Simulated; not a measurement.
# Lu2S4Rb2W2Mg2, PBE: a self-consistent calculation at fixed positions

Program: an electronic-structure code (development build), plane waves with its own PAW datasets. The cell is a stack of two films. It was generated, and needn't be a real material.

## Input

Lengths are in Å, energies in eV and positions fractional. Keys for the starting density, mixing and convergence are left out.

```yaml
crystal:
  lattice:
    - [4.318352, -0.01184, 0.004304]
    - [-1.012044, 6.730289, 0.069737]
    - [0.012276, 0.130936, 12.226319]
  atoms:
    - { symbol: Lu, position: [0.683499, 0.593663, 0.260748] }
    - { symbol: Lu, position: [0.244513, 0.527161, 0.570921] }
    - { symbol: S, position: [0.314927, 0.774255, 0.187672] }
    - { symbol: S, position: [0.812855, 0.698257, 0.485054] }
    - { symbol: S, position: [0.618281, 0.457638, 0.029432] }
    - { symbol: S, position: [0.165854, 0.439229, 0.347922] }
    - { symbol: Rb, position: [0.911428, 0.114925, 0.108882] }
    - { symbol: Rb, position: [0.367503, 0.053109, 0.417499] }
    - { symbol: W, position: [0.212347, 0.088224, 0.714312] }
    - { symbol: W, position: [0.146114, 0.692385, 0.896933] }
    - { symbol: Mg, position: [0.723852, 0.617673, 0.715296] }
    - { symbol: Mg, position: [0.641188, 0.249364, 0.885814] }
kpoints:
  mp_grid: { grid: [4, 3, 2], shift: [0.0, 0.5, 0.5] }
magnetization:
  spin_polarized: false
scf:
  occupations: { method: fermi_dirac, width: 0.0971 }
  lower_state_search: "off"
hamiltonian:
  pseudopotentials: { kind: paw }
  xc: pbe
basis:
  ecutwfc: 420
```

## Result

- Free energy: -64221.1250 eV per cell, -5351.7604 eV per atom (its zero depends on the PAW datasets)
- Energy extrapolated to zero smearing: -64220.9415 eV per cell
- Valence electrons: 140
- k-points at the start of the run: 12
- Spin: not polarised

Electrons near each atom are the smooth valence density's integral over a sphere (radii in Å: Lu 1.40, S 1.32, Rb 1.40, W 1.40, Mg 1.40). The spheres may overlap, only waves up to 11 Å⁻¹ are summed, and the values aren't ionic charges.

| Atom | Electrons |
|---|---|
| Lu 1 | 22.99 |
| Lu 2 | 22.84 |
| S 3 | 5.43 |
| S 4 | 5.38 |
| S 5 | 5.26 |
| S 6 | 5.44 |
| Rb 7 | 7.50 |
| Rb 8 | 7.49 |
| W 9 | 11.80 |
| W 10 | 11.74 |
| Mg 11 | 8.92 |
| Mg 12 | 8.94 |

Long-wave Fourier components of the smooth valence density, as its integral over the cell times exp(-iG·r), in electrons:

| h k l | d, Å | Re | Im |
|---|---|---|---|
| 0 0 1 | 12.224 | -12.6 | 2.18 |
| 0 1 0 | 6.726 | -40.0 | 17.9 |
| 0 0 2 | 6.112 | -13.1 | -3.59 |
| 0 1 1 | 5.947 | 24.3 | 0.54 |
| 0 1 -1 | 5.841 | 5.79 | -13.9 |
| 0 1 2 | 4.572 | 1.78 | -3.07 |
| 0 1 -2 | 4.476 | -0.71 | -15.6 |
| 1 0 0 | 4.269 | -5.69 | -7.10 |
| 0 0 3 | 4.075 | -0.89 | 26.8 |
| 1 0 1 | 4.036 | 24.2 | 29.6 |
| 1 0 -1 | 4.024 | -21.2 | 12.6 |
| 1 -1 0 | 3.880 | 10.3 | -11.0 |
| 1 -1 -1 | 3.706 | -11.5 | -2.08 |
| 1 -1 1 | 3.690 | -9.22 | -25.3 |

This state isn't known to be the ground state.
